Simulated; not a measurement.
# Pt2Sb2Sr2, HSE06: a self-consistent calculation at fixed positions

Program: an electronic-structure code (development build), plane waves with its own PAW datasets. The cell is a known structure type with other elements put in, at an estimated volume. It was generated, and needn't be a real material.

## Input

Lengths are in Å, energies in eV and positions fractional. Keys for the starting density, mixing and convergence are left out.

```yaml
crystal:
  lattice:
    - [2.302905, 3.988744, 0.0]
    - [-2.302905, 3.988744, 0.0]
    - [0.0, 0.0, 8.738375]
  atoms:
    - { symbol: Pt, position: [0.0, 0.0, 0.0] }
    - { symbol: Pt, position: [0.0, 0.0, 0.5] }
    - { symbol: Sb, position: [0.3333, 0.3334, 0.75] }
    - { symbol: Sb, position: [0.6666, 0.6667, 0.25] }
    - { symbol: Sr, position: [0.3333, 0.3334, 0.25] }
    - { symbol: Sr, position: [0.6666, 0.6667, 0.75] }
kpoints:
  mp_grid: { grid: [3, 3, 1], shift: [0, 0, 0] }
magnetization:
  spin_polarized: false
scf:
  occupations: { method: cold, width: 0.0304 }
hamiltonian:
  pseudopotentials: { kind: paw }
  xc: hse06
basis:
  ecutwfc: 420
```

## Result

The hybrid ran on the mesh above. Its free energy and density were then corrected to a 5×5×2 mesh, by adding the change that a PBE run showed between the two meshes.

- Free energy: -45116.5709 eV per cell, -7519.4285 eV per atom (its zero depends on the PAW datasets)
- Valence electrons: 86
- k-points at the start of the run: 4
- Spin: not polarised

Electrons near each atom are the smooth valence density's integral over a sphere (radii in Å: Pt 1.40, Sb 1.40, Sr 1.40). The spheres may overlap, only waves up to 11 Å⁻¹ are summed, and the values aren't ionic charges.

| Atom | Electrons |
|---|---|
| Pt 1 | 16.71 |
| Pt 2 | 16.71 |
| Sb 3 | 13.24 |
| Sb 4 | 13.24 |
| Sr 5 | 8.36 |
| Sr 6 | 8.36 |

Long-wave Fourier components of the smooth valence density, as the integral over the cell of the density times exp(-iG·r), in electrons:

| h k l | d, Å | Re | Im |
|---|---|---|---|
| 0 0 2 | 4.369 | -7.79 | 0.00 |
| 0 1 0 | 3.989 | 10.1 | 0.01 |
| 1 0 0 | 3.989 | 10.1 | -0.01 |
| 1 1 0 | 3.989 | 10.1 | 0.00 |
| 0 1 1 | 3.629 | 7.96 | 0.00 |
| 0 1 -1 | 3.629 | -7.96 | 0.00 |
| 1 0 1 | 3.629 | 7.96 | 0.00 |
| 1 0 -1 | 3.629 | -7.96 | 0.00 |
| 1 1 1 | 3.629 | -7.97 | 0.00 |
| 1 1 -1 | 3.629 | 7.97 | 0.00 |
| 0 1 2 | 2.946 | 34.6 | 0.00 |
| 0 1 -2 | 2.946 | 34.6 | 0.00 |
| 1 0 2 | 2.946 | 34.6 | 0.00 |
| 1 0 -2 | 2.946 | 34.6 | 0.00 |

This state isn't known to be the ground state.
